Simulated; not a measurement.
# Ge4Tb4Rb2, r2SCAN +U: a self-consistent calculation at fixed positions

Program: an electronic-structure code (development build), plane waves with its own PAW datasets. The cell is a known structure type with other elements put in, at an estimated volume. It was generated, and needn't be a real material.

## Input

Lengths are in Å, energies in eV and positions fractional. Keys for the starting density, mixing and convergence are left out.

```yaml
crystal:
  lattice:
    - [7.97582, 0.0, 0.0]
    - [0.0, 7.97582, 0.0]
    - [0.0, 0.0, 4.70091]
  atoms:
    - { symbol: Ge, position: [0.38016, 0.88016, 0.0] }
    - { symbol: Ge, position: [0.11984, 0.38016, 0.0] }
    - { symbol: Ge, position: [0.61984, 0.11984, 0.0] }
    - { symbol: Ge, position: [0.88016, 0.61984, 0.0] }
    - { symbol: Tb, position: [0.17852, 0.67852, 0.5] }
    - { symbol: Tb, position: [0.32148, 0.17852, 0.5] }
    - { symbol: Tb, position: [0.82148, 0.32148, 0.5] }
    - { symbol: Tb, position: [0.67852, 0.82148, 0.5] }
    - { symbol: Rb, position: [0.0, 0.0, 0.0] }
    - { symbol: Rb, position: [0.5, 0.5, 0.0] }
kpoints:
  mp_grid: { grid: [3, 3, 4], shift: [0.5, 0.5, 0.0] }
magnetization:
  spin_polarized: false
scf:
  occupations: { method: gaussian, width: 0.2799 }
hamiltonian:
  pseudopotentials: { kind: paw }
  xc: r2scan
  hubbard:
    projectors: all-electron-ortho-atomic
    sites: [{ species: Tb, l: f, u: 6.69, j: 0.95 }]
basis:
  ecutwfc: 500
```

## Result

- Free energy: -63577.0491 eV per cell, -6357.7049 eV per atom (its zero depends on the PAW datasets)
- Energy extrapolated to zero smearing: -63576.8754 eV per cell
- Valence electrons: 150
- k-points at the start of the run: 19 (the crystal's symmetry wasn't imposed)
- Spin: not polarised

Electrons near each atom are the smooth valence density's integral over a sphere (radii in Å: Ge 1.40, Tb 1.40, Rb 1.40). The spheres may overlap, only waves up to 11 Å⁻¹ are summed, and the values aren't ionic charges.

| Atom | Electrons |
|---|---|
| Ge 1 | 12.84 |
| Ge 2 | 12.84 |
| Ge 3 | 12.84 |
| Ge 4 | 12.84 |
| Tb 5 | 16.51 |
| Tb 6 | 16.51 |
| Tb 7 | 16.51 |
| Tb 8 | 16.51 |
| Rb 9 | 7.60 |
| Rb 10 | 7.60 |

Eigenvalues of the Hubbard occupation matrices (for one spin):

- Tb 5 4f: 0.01 0.01 0.02 1.00 1.00 1.00 1.00
- Tb 6 4f: 0.01 0.01 0.02 1.00 1.00 1.00 1.00
- Tb 7 4f: 0.01 0.01 0.02 1.00 1.00 1.00 1.00
- Tb 8 4f: 0.01 0.01 0.02 1.00 1.00 1.00 1.00

Long-wave Fourier components of the smooth valence density, as its integral over the cell times exp(-iG·r), in electrons:

| h k l | d, Å | Re | Im |
|---|---|---|---|
| 1 1 0 | 5.640 | -24.6 | 0.00 |
| 1 -1 0 | 5.640 | -24.6 | 0.00 |
| 0 0 1 | 4.701 | 0.74 | 0.00 |
| 0 2 0 | 3.988 | -20.2 | 0.00 |
| 2 0 0 | 3.988 | -20.2 | 0.00 |
| 1 1 1 | 3.611 | -2.74 | 0.00 |
| 1 1 -1 | 3.611 | -2.75 | 0.00 |
| 1 -1 1 | 3.611 | -2.74 | 0.00 |
| 1 -1 -1 | 3.611 | -2.75 | 0.00 |
| 1 2 0 | 3.567 | -6.97 | 0.00 |
| 1 -2 0 | 3.567 | 6.97 | 0.00 |
| 2 1 0 | 3.567 | 6.97 | 0.00 |
| 2 -1 0 | 3.567 | -6.97 | 0.00 |
| 0 2 1 | 3.041 | 39.7 | 0.00 |

This state isn't known to be the ground state.
